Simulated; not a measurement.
# Ta4Se8, a composed functional: a self-consistent calculation at fixed positions

Program: an electronic-structure code (development build), plane waves with its own PAW datasets. The cell is disordered. It was generated, and needn't be a real material.

## Input

Lengths are in Å, energies in eV and positions fractional. Keys for the starting density, mixing and convergence are left out.

```yaml
crystal:
  lattice:
    - [6.179177, -0.260722, -0.505293]
    - [1.137655, 6.29013, 0.274328]
    - [0.455077, -0.131006, 7.164303]
  atoms:
    - { symbol: Ta, position: [0.876625, 0.323916, 0.116029] }
    - { symbol: Ta, position: [0.410052, 0.962331, 0.437374] }
    - { symbol: Ta, position: [0.897168, 0.028525, 0.753236] }
    - { symbol: Ta, position: [0.898726, 0.688233, 0.426123] }
    - { symbol: Se, position: [0.661463, 0.319066, 0.46997] }
    - { symbol: Se, position: [0.478586, 0.259526, 0.904927] }
    - { symbol: Se, position: [0.711024, 0.779747, 0.050759] }
    - { symbol: Se, position: [0.363159, 0.892214, 0.839158] }
    - { symbol: Se, position: [0.646899, 0.574972, 0.748066] }
    - { symbol: Se, position: [0.271941, 0.412695, 0.593582] }
    - { symbol: Se, position: [0.107032, 0.601029, 0.885412] }
    - { symbol: Se, position: [0.115584, 0.896161, 0.127867] }
kpoints:
  mp_grid: { grid: [3, 3, 3], shift: [0.0, 0.5, 0.5] }
magnetization:
  spin_polarized: false
scf:
  occupations: { method: fermi_dirac }
  lower_state_search: "off"
hamiltonian:
  pseudopotentials: { kind: paw }
  xc:
    exchange: { pbe: { weight: 1.0, kappa: 1.177, mu: 0.2684 } }
    correlation: pbesol
basis:
  ecutwfc: 420
```

## Result

- Free energy: -84137.4768 eV per cell, -7011.4564 eV per atom (its zero depends on the PAW datasets)
- Energy extrapolated to zero smearing: -84137.2640 eV per cell
- Valence electrons: 180
- k-points at the start of the run: 14
- Spin: not polarised

Electrons near each atom are the smooth valence density's integral over a sphere (radii in Å: Ta 1.40, Se 1.40). The spheres may overlap, only waves up to 11 Å⁻¹ are summed, and the values aren't ionic charges.

| Atom | Electrons |
|---|---|
| Ta 1 | 10.74 |
| Ta 2 | 10.68 |
| Ta 3 | 10.75 |
| Ta 4 | 10.75 |
| Se 5 | 15.05 |
| Se 6 | 15.01 |
| Se 7 | 15.05 |
| Se 8 | 15.15 |
| Se 9 | 15.05 |
| Se 10 | 14.99 |
| Se 11 | 15.05 |
| Se 12 | 15.08 |

Long-wave Fourier components of the smooth valence density, as its integral over the cell times exp(-iG·r), in electrons:

| h k l | d, Å | Re | Im |
|---|---|---|---|
| 0 0 1 | 7.173 | 16.6 | 29.8 |
| 0 1 0 | 6.337 | -6.10 | 13.1 |
| 1 0 0 | 6.149 | -7.51 | 6.69 |
| 0 1 1 | 4.843 | 15.0 | 4.73 |
| 1 1 0 | 4.739 | 2.01 | 5.33 |
| 1 0 -1 | 4.721 | -0.51 | 16.7 |
| 0 1 -1 | 4.660 | 11.9 | 32.9 |
| 1 0 1 | 4.618 | 21.2 | -21.7 |
| 1 -1 0 | 4.146 | -4.58 | -30.0 |
| 1 1 1 | 3.976 | -9.35 | -3.49 |
| 1 1 -1 | 3.933 | 7.70 | -3.90 |
| 1 -1 -1 | 3.654 | 7.17 | -7.54 |
| 0 0 2 | 3.587 | 17.2 | 12.1 |
| 1 -1 1 | 3.528 | -10.5 | 5.61 |

This state isn't known to be the ground state.
